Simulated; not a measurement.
# K2Sb2O6, BLYP: a self-consistent calculation at fixed positions

Program: an electronic-structure code (development build), plane waves with its own PAW datasets. The cell matches entry 1010566 of the Crystallography Open Database, at 0.978 times its volume per atom.

## Input

Lengths are in Å, energies in eV and positions fractional. Keys for the starting density, mixing and convergence are left out.

```yaml
crystal:
  lattice:
    - [2.093012, -4.891604, 0.0]
    - [2.093012, -1.998023, -4.464945]
    - [4.66962, 4.891604, 0.0]
  atoms:
    - { symbol: K, position: [0.712, 0.644, 0.068] }
    - { symbol: K, position: [0.288, 0.356, 0.932] }
    - { symbol: Sb, position: [0.322, 0.839, 0.483] }
    - { symbol: Sb, position: [0.678, 0.161, 0.517] }
    - { symbol: O, position: [0.75, 0.77, 0.66] }
    - { symbol: O, position: [0.14, 0.09, 0.66] }
    - { symbol: O, position: [0.43, 0.48, 0.66] }
    - { symbol: O, position: [0.25, 0.23, 0.34] }
    - { symbol: O, position: [0.86, 0.91, 0.34] }
    - { symbol: O, position: [0.57, 0.52, 0.34] }
kpoints:
  mp_grid: { grid: [5, 4, 3], shift: [0.5, 0.0, 0.5] }
magnetization:
  spin_polarized: false
scf:
  occupations: { method: cold, width: 0.0124 }
  lower_state_search: "off"
hamiltonian:
  pseudopotentials: { kind: paw }
  xc: blyp
basis:
  ecutwfc: 420
```

## Result

- Free energy: -19503.6298 eV per cell, -1950.3630 eV per atom (its zero depends on the PAW datasets)
- Energy extrapolated to zero smearing: -19503.6298 eV per cell
- Valence electrons: 84
- k-points at the start of the run: 31
- Spin: not polarised

Electrons near each atom are the smooth valence density's integral over a sphere (radii in Å: K 1.40, Sb 1.40, O 0.95). The spheres may overlap, only waves up to 11 Å⁻¹ are summed, and the values aren't ionic charges.

| Atom | Electrons |
|---|---|
| K 1 | 7.95 |
| K 2 | 7.95 |
| Sb 3 | 13.91 |
| Sb 4 | 13.91 |
| O 5 | 5.76 |
| O 6 | 5.76 |
| O 7 | 5.76 |
| O 8 | 5.76 |
| O 9 | 5.76 |
| O 10 | 5.76 |

Long-wave Fourier components of the smooth valence density, as its integral over the cell times exp(-iG·r), in electrons:

| h k l | d, Å | Re | Im |
|---|---|---|---|
| 0 0 1 | 6.025 | -29.7 | 0.00 |
| 1 1 0 | 4.465 | 3.19 | 0.00 |
| 1 0 -1 | 4.465 | 3.19 | 0.00 |
| 0 1 0 | 4.465 | 3.19 | 0.00 |
| 1 0 0 | 4.105 | -15.2 | 0.00 |
| 1 1 -1 | 4.105 | -15.2 | 0.00 |
| 0 1 1 | 4.105 | -15.2 | 0.00 |
| 1 1 1 | 3.226 | -18.1 | 0.00 |
| 1 0 -2 | 3.226 | -18.1 | 0.00 |
| 0 1 -1 | 3.226 | -18.1 | 0.00 |
| 0 0 2 | 3.012 | 12.1 | 0.00 |
| 0 1 2 | 2.844 | 10.0 | 0.00 |
| 1 0 1 | 2.844 | 10.0 | 0.00 |
| 1 1 -2 | 2.844 | 10.0 | 0.00 |

This state isn't known to be the ground state.
